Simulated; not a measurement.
# K4Se6Ge2, PBE: a self-consistent calculation at fixed positions

Program: an electronic-structure code (development build), plane waves with its own PAW datasets. The cell is a known structure type with other elements put in, then strained and with its atoms displaced. It was generated, and needn't be a real material.

## Input

Lengths are in Å, energies in eV and positions fractional. Keys for the starting density, mixing and convergence are left out.

```yaml
crystal:
  lattice:
    - [-0.07407, 6.925711, -0.014187]
    - [6.883505, -3.534947, -0.024547]
    - [-1.281937, 3.492742, -7.510158]
  atoms:
    - { symbol: K, position: [0.842557, 0.43831, 0.783263] }
    - { symbol: K, position: [0.188172, 0.573858, 0.186497] }
    - { symbol: Se, position: [0.138625, 0.836448, 0.601694] }
    - { symbol: Se, position: [0.901027, 0.164699, 0.390764] }
    - { symbol: Ge, position: [0.088672, 0.036111, 0.852454] }
    - { symbol: Ge, position: [0.85632, 0.911742, 0.188703] }
    - { symbol: Se, position: [0.268354, 0.012383, 0.008778] }
    - { symbol: Se, position: [0.726808, 0.014203, 0.007429] }
    - { symbol: K, position: [0.574694, 0.822176, 0.644336] }
    - { symbol: K, position: [0.432382, 0.171982, 0.365797] }
    - { symbol: Se, position: [0.254615, 0.396526, 0.807558] }
    - { symbol: Se, position: [0.669873, 0.605367, 0.217158] }
kpoints:
  mp_grid: { grid: [3, 3, 3], shift: [0.5, 0.5, 0.0] }
magnetization:
  spin_polarized: false
scf:
  occupations: { method: fermi_dirac }
  lower_state_search: "off"
hamiltonian:
  pseudopotentials: { kind: paw }
  xc: pbe
basis:
  ecutwfc: 420
```

## Result

- Free energy: -47563.6158 eV per cell, -3963.6347 eV per atom (its zero depends on the PAW datasets)
- Energy extrapolated to zero smearing: -47563.6155 eV per cell
- Valence electrons: 160
- k-points at the start of the run: 14
- Spin: not polarised

Electrons near each atom are the smooth valence density's integral over a sphere (radii in Å: K 1.40, Se 1.40, Ge 1.40). The spheres may overlap, only waves up to 11 Å⁻¹ are summed, and the values aren't ionic charges.

| Atom | Electrons |
|---|---|
| K 1 | 7.84 |
| K 2 | 7.84 |
| Se 3 | 15.22 |
| Se 4 | 15.25 |
| Ge 5 | 13.48 |
| Ge 6 | 13.51 |
| Se 7 | 15.19 |
| Se 8 | 15.20 |
| K 9 | 7.85 |
| K 10 | 7.85 |
| Se 11 | 15.01 |
| Se 12 | 15.20 |

Long-wave Fourier components of the smooth valence density, as its integral over the cell times exp(-iG·r), in electrons:

| h k l | d, Å | Re | Im |
|---|---|---|---|
| 0 0 1 | 7.509 | 21.7 | -3.45 |
| 0 1 0 | 6.758 | 37.1 | 2.08 |
| 1 -1 1 | 5.905 | 20.3 | -5.14 |
| 1 0 0 | 5.801 | 21.5 | -1.77 |
| 1 -1 0 | 5.592 | 23.7 | 6.82 |
| 1 0 1 | 5.532 | 32.1 | 5.19 |
| 0 1 -1 | 5.475 | 7.70 | -0.16 |
| 0 1 1 | 4.668 | 17.6 | -4.12 |
| 1 -1 2 | 4.054 | -34.4 | 1.09 |
| 1 0 -1 | 4.009 | -33.9 | -7.97 |
| 1 -2 1 | 3.822 | 11.7 | -5.61 |
| 1 -1 -1 | 3.759 | 8.11 | 9.37 |
| 0 0 2 | 3.754 | -12.3 | 2.04 |
| 1 0 2 | 3.750 | 3.30 | 0.76 |

This state isn't known to be the ground state.
